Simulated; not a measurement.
# Pr2Co2SiCTi2Ga6, PBE: a self-consistent calculation at fixed positions

Program: an electronic-structure code (development build), plane waves with its own PAW datasets. The cell is a stack of two films. It was generated, and needn't be a real material.

## Input

Lengths are in Å, energies in eV and positions fractional. Keys for the starting density, mixing and convergence are left out.

```yaml
crystal:
  lattice:
    - [5.579098, 0.024497, 0.035611]
    - [1.407144, -3.746858, 0.039085]
    - [0.081967, -0.103562, 12.175402]
  atoms:
    - { symbol: Pr, position: [0.293267, 0.377148, 0.401892] }
    - { symbol: Pr, position: [0.120319, 0.984832, 0.135591] }
    - { symbol: Co, position: [0.610578, 0.23076, 0.17179] }
    - { symbol: Co, position: [0.906334, 0.066882, 0.347284] }
    - { symbol: Si, position: [0.729091, 0.686626, 0.269119] }
    - { symbol: C, position: [0.432181, 0.35078, 0.042997] }
    - { symbol: Ti, position: [0.540768, 0.374903, 0.697018] }
    - { symbol: Ti, position: [0.822718, 0.249277, 0.946221] }
    - { symbol: Ga, position: [0.398495, 0.019071, 0.596779] }
    - { symbol: Ga, position: [0.749446, 0.756912, 0.841301] }
    - { symbol: Ga, position: [0.956001, 0.645994, 0.625406] }
    - { symbol: Ga, position: [0.277395, 0.52201, 0.899284] }
    - { symbol: Ga, position: [0.78397, 0.284101, 0.500514] }
    - { symbol: Ga, position: [0.1231, 0.062792, 0.761281] }
kpoints:
  mp_grid: { grid: [4, 5, 2], shift: [0.5, 0.0, 0.0] }
magnetization:
  spin_polarized: false
scf:
  occupations: { method: cold, width: 0.2976 }
  lower_state_search: "off"
hamiltonian:
  pseudopotentials: { kind: paw }
  xc: pbe
basis:
  ecutwfc: 420
```

## Result

- Free energy: -52703.8303 eV per cell, -3764.5593 eV per atom (its zero depends on the PAW datasets)
- Energy extrapolated to zero smearing: -52703.6820 eV per cell
- Valence electrons: 170
- k-points at the start of the run: 20
- Spin: not polarised

Electrons near each atom are the smooth valence density's integral over a sphere (radii in Å: Pr 1.40, Co 1.39, Si 1.40, C 1.06, Ti 1.40, Ga 1.40). The spheres may overlap, only waves up to 11 Å⁻¹ are summed, and the values aren't ionic charges.

| Atom | Electrons |
|---|---|
| Pr 1 | 10.45 |
| Pr 2 | 10.48 |
| Co 3 | 17.06 |
| Co 4 | 17.04 |
| Si 5 | 3.39 |
| C 6 | 3.69 |
| Ti 7 | 10.97 |
| Ti 8 | 11.01 |
| Ga 9 | 12.38 |
| Ga 10 | 12.23 |
| Ga 11 | 12.02 |
| Ga 12 | 12.22 |
| Ga 13 | 12.40 |
| Ga 14 | 12.12 |

Long-wave Fourier components of the smooth valence density, as its integral over the cell times exp(-iG·r), in electrons:

| h k l | d, Å | Re | Im |
|---|---|---|---|
| 0 0 1 | 12.173 | -7.20 | 12.4 |
| 0 0 2 | 6.087 | -9.03 | 0.96 |
| 1 0 0 | 5.231 | 6.94 | 15.0 |
| 1 0 1 | 4.818 | 3.28 | -3.03 |
| 1 0 -1 | 4.795 | -14.7 | -1.53 |
| 0 0 3 | 4.058 | -6.22 | 6.95 |
| 1 0 2 | 3.980 | -4.79 | 18.7 |
| 1 0 -2 | 3.955 | 3.91 | -19.2 |
| 0 1 0 | 3.753 | 9.68 | -34.7 |
| 1 1 0 | 3.723 | 26.9 | 16.0 |
| 0 1 1 | 3.603 | -25.9 | -9.16 |
| 1 1 1 | 3.581 | 19.8 | -17.2 |
| 0 1 -1 | 3.570 | 13.7 | 17.9 |
| 1 1 -1 | 3.539 | -2.86 | 27.9 |

This state isn't known to be the ground state.
